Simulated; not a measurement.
# SN2Be2, PBE: a self-consistent calculation at fixed positions

Program: an electronic-structure code (development build), plane waves with its own PAW datasets. The cell is a known structure type with other elements put in, then strained and with its atoms displaced. It was generated, and needn't be a real material.

## Input

Lengths are in Å, energies in eV and positions fractional. Keys for the starting density, mixing and convergence are left out.

```yaml
crystal:
  lattice:
    - [1.596952, 2.721619, 0.044424]
    - [-1.527924, 2.681766, 0.009655]
    - [0.05986, 0.053754, 5.263524]
  atoms:
    - { symbol: S, position: [0.992197, 0.005553, 0.999246] }
    - { symbol: "N", position: [0.331611, 0.344779, 0.274732] }
    - { symbol: "N", position: [0.665683, 0.678102, 0.7274] }
    - { symbol: Be, position: [0.336193, 0.3263, 0.626636] }
    - { symbol: Be, position: [0.680801, 0.668966, 0.374329] }
kpoints:
  mp_grid: { grid: [7, 7, 4], shift: [0.0, 0.0, 0.0] }
magnetization:
  spin_polarized: false
scf:
  occupations: { method: fermi_dirac }
  lower_state_search: "off"
hamiltonian:
  pseudopotentials: { kind: paw }
  xc: pbe
basis:
  ecutwfc: 420
```

## Result

- Free energy: -1852.3827 eV per cell, -370.4765 eV per atom (its zero depends on the PAW datasets)
- Energy extrapolated to zero smearing: -1852.3292 eV per cell
- Valence electrons: 20
- k-points at the start of the run: 99
- Spin: not polarised

Electrons near each atom are the smooth valence density's integral over a sphere (radii in Å: S 1.32, N 1.02, Be 1.31). The spheres may overlap, only waves up to 11 Å⁻¹ are summed, and the values aren't ionic charges.

| Atom | Electrons |
|---|---|
| S 1 | 5.14 |
| N 2 | 4.83 |
| N 3 | 4.83 |
| Be 4 | 2.80 |
| Be 5 | 2.78 |

Long-wave Fourier components of the smooth valence density, as its integral over the cell times exp(-iG·r), in electrons:

| h k l | d, Å | Re | Im |
|---|---|---|---|
| 0 0 1 | 5.262 | 1.34 | 0.03 |
| 1 0 0 | 2.734 | -1.42 | 0.09 |
| 1 1 0 | 2.701 | -1.53 | 0.24 |
| 0 1 0 | 2.675 | -1.43 | 0.14 |
| 0 0 2 | 2.631 | -3.67 | 0.09 |
| 1 0 1 | 2.456 | -2.18 | 0.04 |
| 1 1 1 | 2.422 | 6.57 | -0.33 |
| 1 0 -1 | 2.397 | 6.52 | 0.16 |
| 0 1 -1 | 2.393 | 6.44 | -0.41 |
| 1 1 -1 | 2.384 | -2.19 | 0.23 |
| 0 1 1 | 2.376 | -2.22 | 0.29 |
| 1 0 2 | 1.924 | 3.40 | 0.04 |
| 1 1 2 | 1.903 | 1.48 | -0.04 |
| 0 1 -2 | 1.884 | 1.43 | -0.06 |

This state isn't known to be the ground state.
